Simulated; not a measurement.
# Ce3Ir6Si6, PBE: a self-consistent calculation at fixed positions

Program: an electronic-structure code (development build), plane waves with its own PAW datasets. The cell is a slab in vacuum. It was generated, and needn't be a real material.

## Input

Lengths are in Å, energies in eV and positions fractional. Keys for the starting density, mixing and convergence are left out.

```yaml
crystal:
  lattice:
    - [3.913215, 0.0, 0.0]
    - [1.698087, -5.466893, 0.0]
    - [0.0, 0.0, 27.88513742]
  atoms:
    - { symbol: Ce, position: [0.969757, 0.073042, 0.34766627] }
    - { symbol: Ce, position: [0.901861, 0.3698, 0.47987179] }
    - { symbol: Ce, position: [0.746569, 0.668453, 0.61583801] }
    - { symbol: Ir, position: [0.687183, 0.65696, 0.37343336] }
    - { symbol: Ir, position: [0.610814, 0.917134, 0.51030207] }
    - { symbol: Ir, position: [0.503052, 0.185853, 0.64803604] }
    - { symbol: Ir, position: [0.236609, 0.518349, 0.30482188] }
    - { symbol: Ir, position: [0.146791, 0.78883, 0.44161611] }
    - { symbol: Ir, position: [0.026028, 0.067229, 0.57454484] }
    - { symbol: Si, position: [0.272857, 0.448997, 0.39604257] }
    - { symbol: Si, position: [0.187486, 0.703647, 0.52786007] }
    - { symbol: Si, position: [0.039091, 0.995437, 0.66060432] }
    - { symbol: Si, position: [0.511109, 0.027908, 0.42461156] }
    - { symbol: Si, position: [0.381644, 0.302253, 0.56174098] }
    - { symbol: Si, position: [0.278427, 0.583161, 0.69517812] }
kpoints:
  mp_grid: { grid: [5, 4, 1], shift: [0.0, 0.5, 0.0] }
magnetization:
  spin_polarized: false
scf:
  occupations: { method: fermi_dirac }
  lower_state_search: "off"
hamiltonian:
  pseudopotentials: { kind: paw }
  xc: pbe
efield:
  axis: 3
  dipole_correction: true
basis:
  ecutwfc: 420
```

## Result

- Free energy: -95159.1414 eV per cell, -6343.9428 eV per atom (its zero depends on the PAW datasets)
- Energy extrapolated to zero smearing: -95158.8330 eV per cell
- Valence electrons: 162
- k-points at the start of the run: 10
- Spin: not polarised

Electrons near each atom are the smooth valence density's integral over a sphere (radii in Å: Ce 1.40, Ir 1.40, Si 1.40). The spheres may overlap, only waves up to 11 Å⁻¹ are summed, and the values aren't ionic charges.

| Atom | Electrons |
|---|---|
| Ce 1 | 9.37 |
| Ce 2 | 9.48 |
| Ce 3 | 9.46 |
| Ir 4 | 16.19 |
| Ir 5 | 16.35 |
| Ir 6 | 16.31 |
| Ir 7 | 15.70 |
| Ir 8 | 16.44 |
| Ir 9 | 16.40 |
| Si 10 | 4.24 |
| Si 11 | 4.30 |
| Si 12 | 4.27 |
| Si 13 | 4.09 |
| Si 14 | 4.07 |
| Si 15 | 3.08 |

Long-wave Fourier components of the smooth valence density, as its integral over the cell times exp(-iG·r), in electrons:

| h k l | d, Å | Re | Im |
|---|---|---|---|
| 0 0 1 | 27.885 | -120 | -10.0 |
| 0 0 2 | 13.943 | 34.1 | 6.08 |
| 0 0 3 | 9.295 | 24.2 | 6.05 |
| 0 0 4 | 6.971 | -24.6 | -9.26 |
| 0 0 5 | 5.577 | -3.15 | -0.97 |
| 0 1 0 | 5.467 | 8.73 | 13.1 |
| 0 1 1 | 5.365 | 2.29 | 8.03 |
| 0 1 -1 | 5.365 | -32.3 | -33.1 |
| 0 1 2 | 5.090 | -1.38 | -11.2 |
| 0 1 -2 | 5.090 | 47.4 | 33.2 |
| 0 1 3 | 4.712 | 1.53 | 0.45 |
| 0 1 -3 | 4.712 | -36.0 | -16.6 |
| 0 0 6 | 4.647 | 18.1 | 10.8 |
| 0 1 4 | 4.302 | -5.50 | 3.70 |

This state isn't known to be the ground state.
